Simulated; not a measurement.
# F6CsBr, Hartree-Fock: a self-consistent calculation at fixed positions

Program: an electronic-structure code (development build), plane waves with its own PAW datasets. The cell matches entry 1541189 of the Crystallography Open Database, at 1.002 times its volume per atom.

## Input

Lengths are in Å, energies in eV and positions fractional. Keys for the starting density, mixing and convergence are left out.

```yaml
crystal:
  lattice:
    - [5.229804, 0.0, 0.0]
    - [-0.592117, 5.196176, 0.0]
    - [-0.592117, -0.663426, 5.153653]
  atoms:
    - { symbol: F, position: [0.0778, 0.8089, 0.7042] }
    - { symbol: F, position: [0.7042, 0.0778, 0.8089] }
    - { symbol: F, position: [0.8089, 0.7042, 0.0778] }
    - { symbol: F, position: [0.9222, 0.1911, 0.2958] }
    - { symbol: F, position: [0.2958, 0.9222, 0.1911] }
    - { symbol: F, position: [0.1911, 0.2958, 0.9222] }
    - { symbol: Cs, position: [0.5, 0.5, 0.5] }
    - { symbol: Br, position: [0.0, 0.0, 0.0] }
kpoints:
  mp_grid: { grid: [2, 2, 2], shift: [0, 0, 0] }
magnetization:
  spin_polarized: false
scf:
  occupations: { method: gaussian, width: 0.0127 }
hamiltonian:
  pseudopotentials: { kind: paw }
  xc: hf
basis:
  ecutwfc: 420
```

## Result

The hybrid ran on the mesh above. Its free energy and density were then corrected to a 4×4×4 mesh, by adding the change that a PBE run showed between the two meshes.

- Free energy: -13137.1107 eV per cell, -1642.1388 eV per atom (its zero depends on the PAW datasets)
- Valence electrons: 58
- k-points at the start of the run: 4
- Spin: not polarised

Electrons near each atom are the smooth valence density's integral over a sphere (radii in Å: F 0.96, Cs 1.40, Br 1.40). The spheres may overlap, only waves up to 11 Å⁻¹ are summed, and the values aren't ionic charges.

| Atom | Electrons |
|---|---|
| F 1 | 6.80 |
| F 2 | 6.80 |
| F 3 | 6.80 |
| F 4 | 6.80 |
| F 5 | 6.80 |
| F 6 | 6.80 |
| Cs 7 | 6.68 |
| Br 8 | 7.19 |

Long-wave Fourier components of the smooth valence density, as its integral over the cell times exp(-iG·r), in electrons:

| h k l | d, Å | Re | Im |
|---|---|---|---|
| 0 0 1 | 5.154 | 11.0 | 0.00 |
| 0 1 0 | 5.154 | 11.0 | 0.00 |
| 1 0 0 | 5.154 | 11.0 | 0.00 |
| 0 1 -1 | 3.902 | 7.41 | 0.00 |
| 1 0 -1 | 3.902 | 7.41 | 0.00 |
| 1 -1 0 | 3.902 | 7.41 | 0.00 |
| 0 1 1 | 3.432 | 6.03 | 0.00 |
| 1 0 1 | 3.432 | 6.03 | 0.00 |
| 1 1 0 | 3.432 | 6.03 | 0.00 |
| 1 1 -1 | 3.111 | 4.43 | 0.00 |
| 1 -1 1 | 3.111 | 4.43 | 0.00 |
| 1 -1 -1 | 3.111 | 4.43 | 0.00 |
| 1 1 1 | 2.656 | -26.5 | 0.00 |
| 0 0 2 | 2.577 | -6.66 | 0.00 |

This state isn't known to be the ground state.
